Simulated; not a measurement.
# Hg4Cd4N4S4, PBE: a self-consistent calculation at fixed positions

Program: an electronic-structure code (development build), plane waves with its own PAW datasets. The cell is a known structure type with other elements put in, then strained and with its atoms displaced. It was generated, and needn't be a real material.

## Input

Lengths are in Å, energies in eV and positions fractional. Keys for the starting density, mixing and convergence are left out.

```yaml
crystal:
  lattice:
    - [8.302511, -0.021345, -0.005484]
    - [4.173026, -8.484059, 0.019968]
    - [0.002808, 0.011401, -4.280061]
  atoms:
    - { symbol: Hg, position: [0.742528, 0.995074, 0.483946] }
    - { symbol: Hg, position: [0.263677, 0.997641, 0.505043] }
    - { symbol: Hg, position: [0.856104, 0.29706, 0.506526] }
    - { symbol: Hg, position: [0.151497, 0.706951, 0.503104] }
    - { symbol: Cd, position: [0.574125, 0.278915, 0.997006] }
    - { symbol: Cd, position: [0.430514, 0.709903, 0.998631] }
    - { symbol: Cd, position: [0.850478, 0.724661, 0.998046] }
    - { symbol: Cd, position: [0.151028, 0.275136, 0.004312] }
    - { symbol: "N", position: [0.756562, 0.494461, 0.00822] }
    - { symbol: "N", position: [0.247454, 0.503087, 0.006528] }
    - { symbol: "N", position: [0.498062, 0.995075, 5.0e-05] }
    - { symbol: "N", position: [0.990961, 0.00556, 0.013256] }
    - { symbol: S, position: [0.610741, 0.253876, 0.509637] }
    - { symbol: S, position: [0.390622, 0.738159, 0.494883] }
    - { symbol: S, position: [0.871204, 0.734408, 0.506349] }
    - { symbol: S, position: [0.136692, 0.253439, 0.508511] }
kpoints:
  mp_grid: { grid: [3, 2, 4], shift: [0.0, 0.0, 0.0] }
magnetization:
  spin_polarized: false
scf:
  occupations: { method: fermi_dirac, width: 0.101 }
  lower_state_search: "off"
hamiltonian:
  pseudopotentials: { kind: paw }
  xc: pbe
basis:
  ecutwfc: 420
```

## Result

- Free energy: -93389.3939 eV per cell, -5836.8371 eV per atom (its zero depends on the PAW datasets)
- Energy extrapolated to zero smearing: -93389.1076 eV per cell
- Valence electrons: 204
- k-points at the start of the run: 14
- Spin: not polarised

Electrons near each atom are the smooth valence density's integral over a sphere (radii in Å: Hg 1.40, Cd 1.40, N 1.02, S 1.32). The spheres may overlap, only waves up to 11 Å⁻¹ are summed, and the values aren't ionic charges.

| Atom | Electrons |
|---|---|
| Hg 1 | 18.90 |
| Hg 2 | 18.93 |
| Hg 3 | 18.88 |
| Hg 4 | 18.96 |
| Cd 5 | 19.11 |
| Cd 6 | 19.10 |
| Cd 7 | 19.12 |
| Cd 8 | 19.11 |
| N 9 | 4.38 |
| N 10 | 4.37 |
| N 11 | 4.33 |
| N 12 | 4.28 |
| S 13 | 6.16 |
| S 14 | 6.27 |
| S 15 | 6.17 |
| S 16 | 6.26 |

Long-wave Fourier components of the smooth valence density, as its integral over the cell times exp(-iG·r), in electrons:

| h k l | d, Å | Re | Im |
|---|---|---|---|
| 0 1 0 | 8.473 | 11.7 | 0.55 |
| 1 1 0 | 7.471 | 8.05 | -0.27 |
| 1 0 0 | 7.441 | 7.15 | -0.01 |
| 1 2 0 | 4.681 | -21.1 | 2.25 |
| 1 -1 0 | 4.659 | -15.9 | 0.95 |
| 0 0 1 | 4.280 | 3.42 | -0.18 |
| 0 2 0 | 4.237 | -53.3 | -0.89 |
| 2 1 0 | 4.151 | -55.0 | -0.92 |
| 0 1 -1 | 3.829 | -32.1 | 0.23 |
| 0 1 1 | 3.812 | -31.5 | -2.33 |
| 2 2 0 | 3.736 | -24.9 | 0.55 |
| 2 0 0 | 3.720 | -26.9 | 1.82 |
| 1 0 1 | 3.716 | -23.0 | 0.89 |
| 1 1 -1 | 3.716 | -24.3 | 0.55 |

This state isn't known to be the ground state.
